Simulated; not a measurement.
# CuGd, a composed functional: a self-consistent calculation at fixed positions

Program: an electronic-structure code (development build), plane waves with its own PAW datasets. The cell is a known structure type with other elements put in, at an estimated volume. It was generated, and needn't be a real material.

## Input

Lengths are in Å, energies in eV and positions fractional. Keys for the starting density, mixing and convergence are left out.

```yaml
crystal:
  lattice:
    - [3.44699721, 0.0, 0.0]
    - [0.0, 3.44699721, 0.0]
    - [0.0, 0.0, 3.44699721]
  atoms:
    - { symbol: Cu, position: [0.5, 0.5, 0.5] }
    - { symbol: Gd, position: [0.0, 0.0, 0.0] }
kpoints:
  mp_grid: { grid: [5, 5, 5], shift: [0.0, 0.0, 0.0] }
magnetization:
  spin_polarized: false
scf:
  occupations: { method: fermi_dirac }
  lower_state_search: standard
hamiltonian:
  pseudopotentials: { kind: paw }
  xc: { exchange: r2scan, correlation: pbe }
basis:
  ecutwfc: 500
```

## Result

- Free energy: -15967.8902 eV per cell, -7983.9451 eV per atom (its zero depends on the PAW datasets)
- Energy extrapolated to zero smearing: -15967.8427 eV per cell
- Valence electrons: 37
- k-points at the start of the run: 63 (the crystal's symmetry wasn't imposed)
- Spin: not polarised

Electrons near each atom are the smooth valence density's integral over a sphere (radii in Å: Cu 1.40, Gd 1.40). The spheres may overlap, only waves up to 11 Å⁻¹ are summed, and the values aren't ionic charges.

| Atom | Electrons |
|---|---|
| Cu 1 | 18.53 |
| Gd 2 | 15.88 |

Long-wave Fourier components of the smooth valence density, as its integral over the cell times exp(-iG·r), in electrons:

| h k l | d, Å | Re | Im |
|---|---|---|---|
| 0 0 1 | 3.447 | -3.77 | 0.00 |
| 0 1 0 | 3.447 | -3.77 | 0.00 |
| 1 0 0 | 3.447 | -3.77 | 0.00 |
| 0 1 1 | 2.437 | 21.6 | 0.00 |
| 0 1 -1 | 2.437 | 21.7 | 0.00 |
| 1 0 1 | 2.437 | 21.6 | 0.00 |
| 1 0 -1 | 2.437 | 21.7 | 0.00 |
| 1 1 0 | 2.437 | 21.6 | 0.00 |
| 1 -1 0 | 2.437 | 21.7 | 0.00 |
| 1 1 1 | 1.990 | -4.63 | 0.00 |
| 1 1 -1 | 1.990 | -4.59 | 0.00 |
| 1 -1 1 | 1.990 | -4.59 | 0.00 |
| 1 -1 -1 | 1.990 | -4.59 | 0.00 |
| 0 0 2 | 1.724 | 15.1 | 0.00 |

This state isn't known to be the ground state.
